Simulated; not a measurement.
# FeO3La, a composed functional: a self-consistent calculation at fixed positions

Program: an electronic-structure code (development build), plane waves with its own PAW datasets. The cell is strained, with displaced atoms. It was generated, and needn't be a real material.

## Input

Lengths are in Å, energies in eV and positions fractional. Keys for the starting density, mixing and convergence are left out.

```yaml
crystal:
  lattice:
    - [3.808644, 0.104573, 0.046722]
    - [0.104573, 4.107704, 0.046026]
    - [0.046722, 0.046026, 3.778296]
  atoms:
    - { symbol: Fe, position: [0.505567, 0.496272, 0.515976], spin: 4.0 }
    - { symbol: O, position: [0.516253, 0.493584, 0.990366] }
    - { symbol: O, position: [0.989665, 0.50988, 0.514426] }
    - { symbol: O, position: [0.514668, 0.010771, 0.510428] }
    - { symbol: La, position: [0.998084, 0.974845, 0.020481] }
kpoints:
  mp_grid: { grid: [5, 5, 5], shift: [0, 0, 0] }
magnetization:
  spin_polarized: true
scf:
  occupations: { method: fermi_dirac }
hamiltonian:
  pseudopotentials: { kind: paw }
  xc: { preset: r2scan0, exx: 0.201 }
basis:
  ecutwfc: 500
```

## Result

- Free energy: -12459.2909 eV per cell, -2491.8582 eV per atom (its zero depends on the PAW datasets)
- Energy extrapolated to zero smearing: -12459.2908 eV per cell
- Valence electrons: 45
- k-points at the start of the run: 63
- Spin: collinear
- Total spin moment of the cell: about 5.0 μB

Electrons near each atom are the smooth valence density's integral over a sphere (radii in Å: Fe 1.40, O 0.95, La 1.40). The spheres may overlap, only waves up to 11 Å⁻¹ are summed, and the values aren't ionic charges. The spin moments are the program's own, from other spheres that don't overlap.

| Atom | Electrons | Spin moment, μB |
|---|---|---|
| Fe 1 | 16.58 | 3.89 |
| O 2 | 5.85 | 0.23 |
| O 3 | 5.83 | 0.22 |
| O 4 | 5.77 | 0.18 |
| La 5 | 8.02 | -0.01 |

Long-wave Fourier components of the smooth valence density, as the integral over the cell of the density times exp(-iG·r), in electrons:

| h k l | d, Å | Re | Im |
|---|---|---|---|
| 0 1 0 | 4.103 | -12.2 | 0.41 |
| 1 0 0 | 3.804 | -12.0 | 1.84 |
| 0 0 1 | 3.777 | -12.0 | 1.65 |
| 1 1 0 | 2.865 | 10.0 | 0.93 |
| 0 1 1 | 2.810 | 9.84 | -1.25 |
| 0 1 -1 | 2.748 | 9.44 | 2.49 |
| 1 -1 0 | 2.719 | 9.50 | -2.15 |
| 1 0 1 | 2.712 | 9.36 | -2.19 |
| 1 0 -1 | 2.649 | 9.35 | 1.04 |
| 1 1 1 | 2.321 | 3.92 | 0.00 |
| 1 1 -1 | 2.247 | 3.47 | -0.66 |
| 1 -1 1 | 2.209 | 3.38 | 0.44 |
| 1 -1 -1 | 2.204 | 3.20 | -0.23 |
| 0 2 0 | 2.051 | 19.5 | 0.30 |

This state isn't known to be the ground state. A hybrid can settle in a wrong state on a partly filled d or f shell, so these values are doubtful.
